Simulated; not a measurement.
# NbN, a composed functional: a self-consistent calculation at fixed positions

Program: an electronic-structure code (development build), plane waves with its own PAW datasets. The cell is a known structure type with other elements put in, at an estimated volume. It was generated, and needn't be a real material.

## Input

Lengths are in Å, energies in eV and positions fractional. Keys for the starting density, mixing and convergence are left out.

```yaml
crystal:
  lattice:
    - [0.0, 2.168639, 2.168639]
    - [2.168639, 0.0, 2.168639]
    - [2.168639, 2.168639, 0.0]
  atoms:
    - { symbol: Nb, position: [0.0, 0.0, 0.0], spin: 1.0 }
    - { symbol: "N", position: [0.5, 0.5, 0.5] }
kpoints:
  mp_grid: { grid: [4, 4, 4], shift: [0, 0, 0] }
magnetization:
  spin_polarized: true
scf:
  occupations: { method: fermi_dirac, width: 0.0106 }
hamiltonian:
  pseudopotentials: { kind: paw }
  xc:
    exchange: pbe
    correlation: pbe
    exx: { coeff: 0.158, omega: 0.11 }
basis:
  ecutwfc: 420
```

## Result

The hybrid ran on the mesh above. Its free energy and density were then corrected to a 7×7×7 mesh, by adding the change that a PBE run showed between the two meshes.

- Free energy: -4939.3934 eV per cell, -2469.6967 eV per atom (its zero depends on the PAW datasets)
- Valence electrons: 18
- Spin: collinear
- Total spin moment of the cell: about 0.1 μB

Electrons near each atom are the smooth valence density's integral over a sphere (radii in Å: Nb 1.40, N 1.02). The spheres may overlap, only waves up to 11 Å⁻¹ are summed, and the values aren't ionic charges. The spin moments are the program's own, from other spheres that don't overlap.

| Atom | Electrons | Spin moment, μB |
|---|---|---|
| Nb 1 | 11.88 | 0.04 |
| N 2 | 5.18 | 0.04 |

Long-wave Fourier components of the smooth valence density, as its integral over the cell times exp(-iG·r), in electrons:

| h k l | d, Å | Re | Im |
|---|---|---|---|
| 0 0 1 | 2.504 | 2.51 | 0.00 |
| 0 1 0 | 2.504 | 2.51 | 0.00 |
| 1 0 0 | 2.504 | 2.51 | 0.00 |
| 1 1 1 | 2.504 | 2.51 | 0.00 |
| 0 1 1 | 2.169 | 6.68 | 0.00 |
| 1 0 1 | 2.169 | 6.68 | 0.00 |
| 1 1 0 | 2.169 | 6.66 | 0.00 |
| 0 1 -1 | 1.534 | 3.04 | 0.00 |
| 1 0 -1 | 1.534 | 3.04 | 0.00 |
| 1 1 2 | 1.534 | 3.04 | 0.00 |
| 1 -1 0 | 1.534 | 3.04 | 0.00 |
| 1 2 1 | 1.534 | 3.04 | 0.00 |
| 2 1 1 | 1.534 | 3.04 | 0.00 |
| 0 1 2 | 1.308 | 0.39 | 0.00 |

This state isn't known to be the ground state.
